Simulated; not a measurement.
# Nb2P2S2, PBE: a self-consistent calculation at fixed positions

Program: an electronic-structure code (development build), plane waves with its own PAW datasets. The cell is strained, with displaced atoms. It was generated, and needn't be a real material.

## Input

Lengths are in Å, energies in eV and positions fractional. Keys for the starting density, mixing and convergence are left out.

```yaml
crystal:
  lattice:
    - [0.043135, -0.030103, 4.778186]
    - [3.484606, -0.034212, 0.031386]
    - [1.661626, 6.091183, -2.411243]
  atoms:
    - { symbol: Nb, position: [0.660205, 0.842213, 0.291951] }
    - { symbol: Nb, position: [0.409632, 0.172756, 0.74182] }
    - { symbol: P, position: [0.196413, 0.527459, 0.938477] }
    - { symbol: P, position: [0.823419, 0.412741, 0.99601] }
    - { symbol: S, position: [0.170435, 0.815174, 0.434893] }
    - { symbol: S, position: [0.779486, 0.175342, 0.57378] }
kpoints:
  mp_grid: { grid: [4, 5, 3], shift: [0.0, 0.0, 0.0] }
magnetization:
  spin_polarized: false
scf:
  occupations: { method: fermi_dirac }
  lower_state_search: "off"
hamiltonian:
  pseudopotentials: { kind: paw }
  xc: pbe
basis:
  ecutwfc: 420
```

## Result

- Free energy: -12422.4375 eV per cell, -2070.4062 eV per atom (its zero depends on the PAW datasets)
- Energy extrapolated to zero smearing: -12422.3673 eV per cell
- Valence electrons: 48
- k-points at the start of the run: 31
- Spin: not polarised

Electrons near each atom are the smooth valence density's integral over a sphere (radii in Å: Nb 1.40, P 1.39, S 1.32). The spheres may overlap, only waves up to 11 Å⁻¹ are summed, and the values aren't ionic charges.

| Atom | Electrons |
|---|---|
| Nb 1 | 11.39 |
| Nb 2 | 11.48 |
| P 3 | 4.92 |
| P 4 | 4.93 |
| S 5 | 5.58 |
| S 6 | 5.61 |

Long-wave Fourier components of the smooth valence density, as its integral over the cell times exp(-iG·r), in electrons:

| h k l | d, Å | Re | Im |
|---|---|---|---|
| 0 0 1 | 6.092 | -4.74 | 2.18 |
| 1 0 -1 | 4.466 | -8.93 | 1.07 |
| 1 0 0 | 4.429 | -7.71 | 3.17 |
| 0 1 0 | 3.367 | 6.24 | -1.12 |
| 0 1 1 | 3.333 | 7.52 | -3.45 |
| 1 0 -2 | 3.113 | 9.86 | -0.72 |
| 1 0 1 | 3.076 | 8.81 | -3.91 |
| 0 0 2 | 3.046 | -6.11 | 4.05 |
| 1 1 0 | 2.839 | -7.29 | 4.24 |
| 1 -1 -1 | 2.791 | -9.50 | 2.21 |
| 0 1 -1 | 2.670 | -16.4 | -0.82 |
| 0 1 2 | 2.619 | -11.9 | 0.92 |
| 1 1 -1 | 2.596 | 1.46 | -1.51 |
| 1 1 1 | 2.551 | -4.86 | -0.37 |

This state isn't known to be the ground state.
